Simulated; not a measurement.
# BaBeFe4O8, PBE +U: a self-consistent calculation at fixed positions

Program: an electronic-structure code (development build), plane waves with its own PAW datasets. The cell is a known structure type with other elements put in, then strained and with its atoms displaced. It was generated, and needn't be a real material.

## Input

Lengths are in Å, energies in eV and positions fractional. Keys for the starting density, mixing and convergence are left out.

```yaml
crystal:
  lattice:
    - [5.070661, -0.179561, -0.055855]
    - [-2.690835, 4.599877, 0.013609]
    - [-0.079573, -0.023553, 7.949899]
  atoms:
    - { symbol: Ba, position: [0.975906, 0.018516, 0.98638] }
    - { symbol: Be, position: [0.971689, 0.989978, 0.525047] }
    - { symbol: Fe, position: [0.379832, 0.660184, 0.225132] }
    - { symbol: Fe, position: [0.325147, 0.666768, 0.770094] }
    - { symbol: Fe, position: [0.640135, 0.345411, 0.748125] }
    - { symbol: Fe, position: [0.644484, 0.316927, 0.230173] }
    - { symbol: O, position: [0.281249, 0.645579, 0.022496] }
    - { symbol: O, position: [0.673578, 0.320851, 0.992891] }
    - { symbol: O, position: [0.322063, 0.013635, 0.290899] }
    - { symbol: O, position: [0.9918, 0.333266, 0.293591] }
    - { symbol: O, position: [0.691458, 0.6636, 0.308834] }
    - { symbol: O, position: [0.964465, 0.692598, 0.72972] }
    - { symbol: O, position: [0.698153, 0.030359, 0.728558] }
    - { symbol: O, position: [0.356582, 0.333315, 0.673244] }
kpoints:
  mp_grid: { grid: [4, 4, 3], shift: [0.5, 0.5, 0.5] }
magnetization:
  spin_polarized: true
scf:
  occupations: { method: fermi_dirac }
hamiltonian:
  pseudopotentials: { kind: paw }
  xc: pbe
  hubbard:
    projectors: all-electron-ortho-atomic
    sites:
      - { species: Fe, l: d, u_eff: 1.2 }
      - { species: O, l: p, u_eff: 1.21 }
basis:
  ecutwfc: 420
```

## Result

- Free energy: -28493.2701 eV per cell, -2035.2336 eV per atom (its zero depends on the PAW datasets)
- Energy extrapolated to zero smearing: -28493.2576 eV per cell
- Valence electrons: 124
- k-points at the start of the run: 24
- Spin: collinear
- Total spin moment of the cell: about -0.1 μB

Electrons near each atom are the smooth valence density's integral over a sphere (radii in Å: Ba 1.40, Be 1.31, Fe 1.40, O 0.95). The spheres may overlap, only waves up to 11 Å⁻¹ are summed, and the values aren't ionic charges. The spin moments are the program's own, from other spheres that don't overlap.

| Atom | Electrons | Spin moment, μB |
|---|---|---|
| Ba 1 | 7.42 | -0.01 |
| Be 2 | 0.96 | -0.01 |
| Fe 3 | 17.16 | -2.94 |
| Fe 4 | 15.83 | 3.26 |
| Fe 5 | 18.05 | -2.68 |
| Fe 6 | 17.30 | 2.94 |
| O 7 | 5.76 | -0.04 |
| O 8 | 5.66 | -0.07 |
| O 9 | 5.73 | 0.10 |
| O 10 | 5.70 | 0.01 |
| O 11 | 5.78 | -0.05 |
| O 12 | 5.78 | -0.03 |
| O 13 | 5.73 | 0.02 |
| O 14 | 5.97 | -0.09 |

Long-wave Fourier components of the smooth valence density, as its integral over the cell times exp(-iG·r), in electrons:

| h k l | d, Å | Re | Im |
|---|---|---|---|
| 0 0 1 | 7.948 | 15.0 | 0.49 |
| 1 -1 0 | 4.549 | -17.6 | -1.79 |
| 0 1 0 | 4.502 | -24.9 | -2.78 |
| 1 0 0 | 4.285 | -27.7 | 2.77 |
| 1 -1 -1 | 3.975 | -10.0 | 4.02 |
| 0 0 2 | 3.974 | -59.3 | -2.60 |
| 0 1 -1 | 3.929 | -1.15 | 1.58 |
| 1 -1 1 | 3.922 | -3.28 | 3.59 |
| 0 1 1 | 3.905 | -3.22 | 2.01 |
| 1 0 -1 | 3.807 | -0.77 | -4.02 |
| 1 0 1 | 3.739 | -1.65 | 2.05 |
| 1 -1 -2 | 3.016 | 15.1 | 3.76 |
| 0 1 -2 | 2.990 | 22.7 | -3.83 |
| 1 -1 2 | 2.970 | 13.8 | 2.75 |

This state isn't known to be the ground state.
